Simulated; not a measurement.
# Ti2Cd, PBE with spin-orbit coupling: a self-consistent calculation at fixed positions

Program: an electronic-structure code (development build), plane waves with its own PAW datasets. The cell is strained, with displaced atoms. It was generated, and needn't be a real material.

## Input

Lengths are in Å, energies in eV and positions fractional. Keys for the starting density, mixing and convergence are left out.

```yaml
crystal:
  lattice:
    - [0.017284, 2.915849, -0.012859]
    - [2.873592, 0.017284, 0.010475]
    - [1.420905, 1.496683, -6.83155]
  atoms:
    - { symbol: Ti, position: [0.337569, 0.345948, 0.34622], spin: 1, spin_axis: [0.1991, 0.20972, -0.95727] }
    - { symbol: Ti, position: [0.663398, 0.647331, 0.638237], spin: 1, spin_axis: [0.1991, 0.20972, -0.95727] }
    - { symbol: Cd, position: [0.994911, 0.00146, 0.00935] }
kpoints:
  mp_grid: { grid: [6, 6, 3], shift: [0.5, 0.5, 0.0] }
magnetization:
  noncollinear: true
  spin_orbit: true
scf:
  occupations: { method: methfessel_paxton, width: 0.1842 }
hamiltonian:
  pseudopotentials: { kind: paw_fr }
  xc: pbe
basis:
  ecutwfc: 420
```

## Result

- Free energy: -13256.7483 eV per cell, -4418.9161 eV per atom (its zero depends on the PAW datasets)
- Energy extrapolated to zero smearing: -13256.7474 eV per cell
- Valence electrons: 44
- k-points at the start of the run: 108
- Spin: spinor wavefunctions, with every site's spin moment under 0.01 μB

Electrons near each atom are the smooth valence density's integral over a sphere (radii in Å: Ti 1.40, Cd 1.40). The spheres may overlap, only waves up to 11 Å⁻¹ are summed, and the values aren't ionic charges.

| Atom | Electrons |
|---|---|
| Ti 1 | 10.86 |
| Ti 2 | 10.81 |
| Cd 3 | 18.86 |

Long-wave Fourier components of the smooth valence density, as its integral over the cell times exp(-iG·r), in electrons:

| h k l | d, Å | Re | Im |
|---|---|---|---|
| 0 0 1 | 6.830 | 5.24 | -1.72 |
| 0 0 2 | 3.415 | 10.5 | -2.10 |
| 1 0 1 | 2.857 | 8.01 | -0.56 |
| 1 0 0 | 2.846 | 5.77 | 0.43 |
| 0 1 0 | 2.816 | 4.86 | -0.30 |
| 0 1 1 | 2.808 | 8.89 | -1.13 |
| 1 0 2 | 2.465 | 23.0 | 0.12 |
| 1 0 -1 | 2.446 | 23.3 | 0.41 |
| 0 1 -1 | 2.438 | 23.3 | 0.23 |
| 0 1 2 | 2.422 | 22.2 | -0.11 |
| 0 0 3 | 2.277 | 20.6 | -0.36 |
| 1 1 1 | 2.059 | 19.2 | 0.31 |
| 1 -1 0 | 2.034 | 19.2 | 0.15 |
| 1 0 3 | 2.002 | 1.40 | -2.45 |

This state isn't known to be the ground state.
